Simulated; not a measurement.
# Cd2Mg2Ba, r2SCAN: a self-consistent calculation at fixed positions

Program: an electronic-structure code (development build), plane waves with its own PAW datasets. The cell is a known structure type with other elements put in, then strained and with its atoms displaced. It was generated, and needn't be a real material.

## Input

Lengths are in Å, energies in eV and positions fractional. Keys for the starting density, mixing and convergence are left out.

```yaml
crystal:
  lattice:
    - [2.351647, 3.948589, 0.020359]
    - [-2.335475, 3.939252, 0.044252]
    - [-0.040412, 0.063093, 7.909947]
  atoms:
    - { symbol: Cd, position: [0.31659, 0.310284, 0.252898] }
    - { symbol: Cd, position: [0.672095, 0.645365, 0.735228] }
    - { symbol: Mg, position: [0.287015, 0.367693, 0.623826] }
    - { symbol: Mg, position: [0.659677, 0.648959, 0.373557] }
    - { symbol: Ba, position: [0.988597, 0.000317, 0.003174] }
kpoints:
  mp_grid: { grid: [5, 5, 3], shift: [0.5, 0.5, 0.0] }
magnetization:
  spin_polarized: false
scf:
  occupations: { method: fermi_dirac, width: 0.1447 }
  lower_state_search: "off"
hamiltonian:
  pseudopotentials: { kind: paw }
  xc: r2scan
basis:
  ecutwfc: 500
```

## Result

- Free energy: -26353.4694 eV per cell, -5270.6939 eV per atom (its zero depends on the PAW datasets)
- Energy extrapolated to zero smearing: -26353.3422 eV per cell
- Valence electrons: 70
- k-points at the start of the run: 38
- Spin: not polarised

Electrons near each atom are the smooth valence density's integral over a sphere (radii in Å: Cd 1.40, Mg 1.40, Ba 1.40). The spheres may overlap, only waves up to 11 Å⁻¹ are summed, and the values aren't ionic charges.

| Atom | Electrons |
|---|---|
| Cd 1 | 18.86 |
| Cd 2 | 18.87 |
| Mg 3 | 8.91 |
| Mg 4 | 8.90 |
| Ba 5 | 7.39 |

Long-wave Fourier components of the smooth valence density, as its integral over the cell times exp(-iG·r), in electrons:

| h k l | d, Å | Re | Im |
|---|---|---|---|
| 0 0 1 | 7.909 | -6.96 | -0.35 |
| 1 0 0 | 4.037 | -14.8 | -1.15 |
| 0 1 0 | 4.022 | -20.4 | -1.65 |
| 0 0 2 | 3.954 | -26.0 | -2.54 |
| 1 1 0 | 3.943 | -19.6 | -3.56 |
| 0 1 1 | 3.610 | -5.15 | -5.22 |
| 1 0 -1 | 3.596 | 26.4 | -0.58 |
| 1 0 1 | 3.595 | -7.73 | 0.81 |
| 0 1 -1 | 3.561 | 29.4 | 2.91 |
| 1 1 1 | 3.552 | 24.8 | 5.05 |
| 1 1 -1 | 3.506 | -4.61 | -1.30 |
| 0 1 2 | 2.844 | 7.37 | 3.48 |
| 1 0 -2 | 2.826 | 24.2 | 1.91 |
| 1 0 2 | 2.824 | 4.36 | -0.68 |

This state isn't known to be the ground state.
